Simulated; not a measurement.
# Fe4C4O12, PBE +U: a self-consistent calculation at fixed positions

Program: an electronic-structure code (development build), plane waves with its own PAW datasets. The cell is a known structure type with other elements put in, at an estimated volume. It was generated, and needn't be a real material.

## Input

Lengths are in Å, energies in eV and positions fractional. Keys for the starting density, mixing and convergence are left out.

```yaml
crystal:
  lattice:
    - [4.69172244, 0.0, 0.0]
    - [-4.69172244, 8.12631408, 0.0]
    - [-2.34586122, 1.35438601, 5.12464479]
  atoms:
    - { symbol: Fe, position: [0.0, 0.0, 0.0], spin: 4.0 }
    - { symbol: Fe, position: [0.0, 0.5, 0.0], spin: 4.0 }
    - { symbol: Fe, position: [0.5, 0.25, 0.5], spin: -4.0 }
    - { symbol: Fe, position: [0.5, 0.75, 0.5], spin: -4.0 }
    - { symbol: C, position: [0.25, 0.375, 0.75] }
    - { symbol: C, position: [0.25, 0.875, 0.75] }
    - { symbol: C, position: [0.75, 0.125, 0.25] }
    - { symbol: C, position: [0.75, 0.625, 0.25] }
    - { symbol: O, position: [0.51975, 0.375, 0.75] }
    - { symbol: O, position: [0.51975, 0.875, 0.75] }
    - { symbol: O, position: [0.25, 0.009875, 0.75] }
    - { symbol: O, position: [0.25, 0.509875, 0.75] }
    - { symbol: O, position: [0.98025, 0.240125, 0.75] }
    - { symbol: O, position: [0.98025, 0.740125, 0.75] }
    - { symbol: O, position: [0.48025, 0.125, 0.25] }
    - { symbol: O, position: [0.48025, 0.625, 0.25] }
    - { symbol: O, position: [0.75, 0.490125, 0.25] }
    - { symbol: O, position: [0.75, 0.990125, 0.25] }
    - { symbol: O, position: [0.01975, 0.259875, 0.25] }
    - { symbol: O, position: [0.01975, 0.759875, 0.25] }
kpoints:
  mp_grid: { grid: [5, 3, 4], shift: [0.0, 0.5, 0.0] }
magnetization:
  spin_polarized: true
scf:
  occupations: { method: fermi_dirac }
hamiltonian:
  pseudopotentials: { kind: paw }
  xc: pbe
  hubbard:
    projectors: all-electron-ortho-atomic
    sites: [{ species: Fe, l: d, u_eff: 3.67 }]
basis:
  ecutwfc: 420
```

## Result

- Free energy: -25726.0809 eV per cell, -1286.3040 eV per atom (its zero depends on the PAW datasets)
- Energy extrapolated to zero smearing: -25726.0809 eV per cell
- Valence electrons: 152
- k-points at the start of the run: 31
- Spin: collinear
- Total spin moment of the cell: about 0.0 μB

Electrons near each atom are the smooth valence density's integral over a sphere (radii in Å: Fe 1.40, C 1.06, O 0.95). The spheres may overlap, only waves up to 11 Å⁻¹ are summed, and the values aren't ionic charges. The spin moments are the program's own, from other spheres that don't overlap.

| Atom | Electrons | Spin moment, μB |
|---|---|---|
| Fe 1 | 15.23 | 3.48 |
| Fe 2 | 15.23 | 3.48 |
| Fe 3 | 15.23 | -3.48 |
| Fe 4 | 15.23 | -3.48 |
| C 5 | 6.22 | 0.00 |
| C 6 | 6.22 | 0.00 |
| C 7 | 6.22 | 0.00 |
| C 8 | 6.22 | 0.00 |
| O 9 | 6.02 | 0.00 |
| O 10 | 6.02 | 0.00 |
| O 11 | 6.02 | 0.00 |
| O 12 | 6.02 | 0.00 |
| O 13 | 6.02 | 0.00 |
| O 14 | 6.02 | 0.00 |
| O 15 | 6.02 | 0.00 |
| O 16 | 6.02 | 0.00 |
| O 17 | 6.02 | 0.00 |
| O 18 | 6.02 | 0.00 |
| O 19 | 6.02 | 0.00 |
| O 20 | 6.02 | 0.00 |

Long-wave Fourier components of the smooth valence density, as its integral over the cell times exp(-iG·r), in electrons:

| h k l | d, Å | Re | Im |
|---|---|---|---|
| 0 2 0 | 3.928 | 0.06 | 0.00 |
| 1 0 0 | 3.928 | -0.05 | 0.00 |
| 0 2 1 | 3.592 | 24.9 | 0.00 |
| 1 0 -1 | 3.592 | 24.9 | 0.00 |
| 1 -2 0 | 3.592 | 24.8 | 0.00 |
| 0 2 -1 | 2.792 | 63.6 | 0.00 |
| 1 0 1 | 2.792 | 63.6 | 0.00 |
| 1 -2 -2 | 2.792 | 63.6 | 0.00 |
| 0 0 2 | 2.562 | -13.3 | 0.00 |
| 0 2 2 | 2.452 | -0.35 | 0.00 |
| 1 0 -2 | 2.452 | 0.35 | 0.00 |
| 1 2 0 | 2.346 | 26.4 | 0.00 |
| 1 -4 -1 | 2.346 | 26.3 | 0.00 |
| 2 -2 -1 | 2.346 | 26.3 | 0.00 |

This state isn't known to be the ground state.
